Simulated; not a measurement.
# N4Th4, r2SCAN: a self-consistent calculation at fixed positions

Program: an electronic-structure code (development build), plane waves with its own PAW datasets. The cell is disordered. It was generated, and needn't be a real material.

## Input

Lengths are in Å, energies in eV and positions fractional. Keys for the starting density, mixing and convergence are left out.

```yaml
crystal:
  lattice:
    - [5.104313, -0.502243, 0.489105]
    - [-1.232385, 5.420959, -0.24737]
    - [-0.439201, 0.151502, 5.245941]
  atoms:
    - { symbol: "N", position: [0.542843, 0.618657, 0.51203] }
    - { symbol: "N", position: [0.42627, 0.8374, 0.257811] }
    - { symbol: "N", position: [0.064642, 0.610334, 0.874522] }
    - { symbol: "N", position: [0.833464, 0.460415, 0.660986] }
    - { symbol: Th, position: [0.253359, 0.272394, 0.768902] }
    - { symbol: Th, position: [0.633501, 0.92041, 0.834984] }
    - { symbol: Th, position: [0.617431, 0.297708, 0.263119] }
    - { symbol: Th, position: [0.976157, 0.882651, 0.327891] }
kpoints:
  mp_grid: { grid: [4, 4, 4], shift: [0.5, 0.0, 0.5] }
magnetization:
  spin_polarized: false
scf:
  occupations: { method: fermi_dirac }
  lower_state_search: "off"
hamiltonian:
  pseudopotentials: { kind: paw }
  xc: r2scan
basis:
  ecutwfc: 500
```

## Result

- Free energy: -54515.1125 eV per cell, -6814.3891 eV per atom (its zero depends on the PAW datasets)
- Energy extrapolated to zero smearing: -54515.0057 eV per cell
- Valence electrons: 68
- k-points at the start of the run: 32
- Spin: not polarised

Electrons near each atom are the smooth valence density's integral over a sphere (radii in Å: N 1.02, Th 1.40). The spheres may overlap, only waves up to 11 Å⁻¹ are summed, and the values aren't ionic charges.

| Atom | Electrons |
|---|---|
| N 1 | 4.90 |
| N 2 | 4.77 |
| N 3 | 4.67 |
| N 4 | 4.74 |
| Th 5 | 8.85 |
| Th 6 | 8.85 |
| Th 7 | 8.87 |
| Th 8 | 8.79 |

Long-wave Fourier components of the smooth valence density, as its integral over the cell times exp(-iG·r), in electrons:

| h k l | d, Å | Re | Im |
|---|---|---|---|
| 0 1 0 | 5.275 | 0.99 | 2.04 |
| 0 0 1 | 5.266 | -3.26 | 2.46 |
| 1 0 0 | 4.883 | -5.31 | 5.40 |
| 1 -1 0 | 4.338 | 1.23 | -2.43 |
| 0 1 1 | 3.737 | 6.66 | -7.22 |
| 0 1 -1 | 3.717 | -0.12 | 5.02 |
| 1 0 1 | 3.599 | 3.91 | 0.34 |
| 1 0 -1 | 3.562 | -1.14 | -6.41 |
| 1 -1 1 | 3.356 | -12.3 | 3.94 |
| 1 -1 -1 | 3.341 | 0.27 | 1.83 |
| 1 1 0 | 3.122 | -2.78 | 0.71 |
| 1 -2 0 | 2.709 | 7.11 | 6.84 |
| 1 1 1 | 2.697 | -5.20 | -4.87 |
| 1 1 -1 | 2.674 | -4.84 | 16.3 |

This state isn't known to be the ground state.
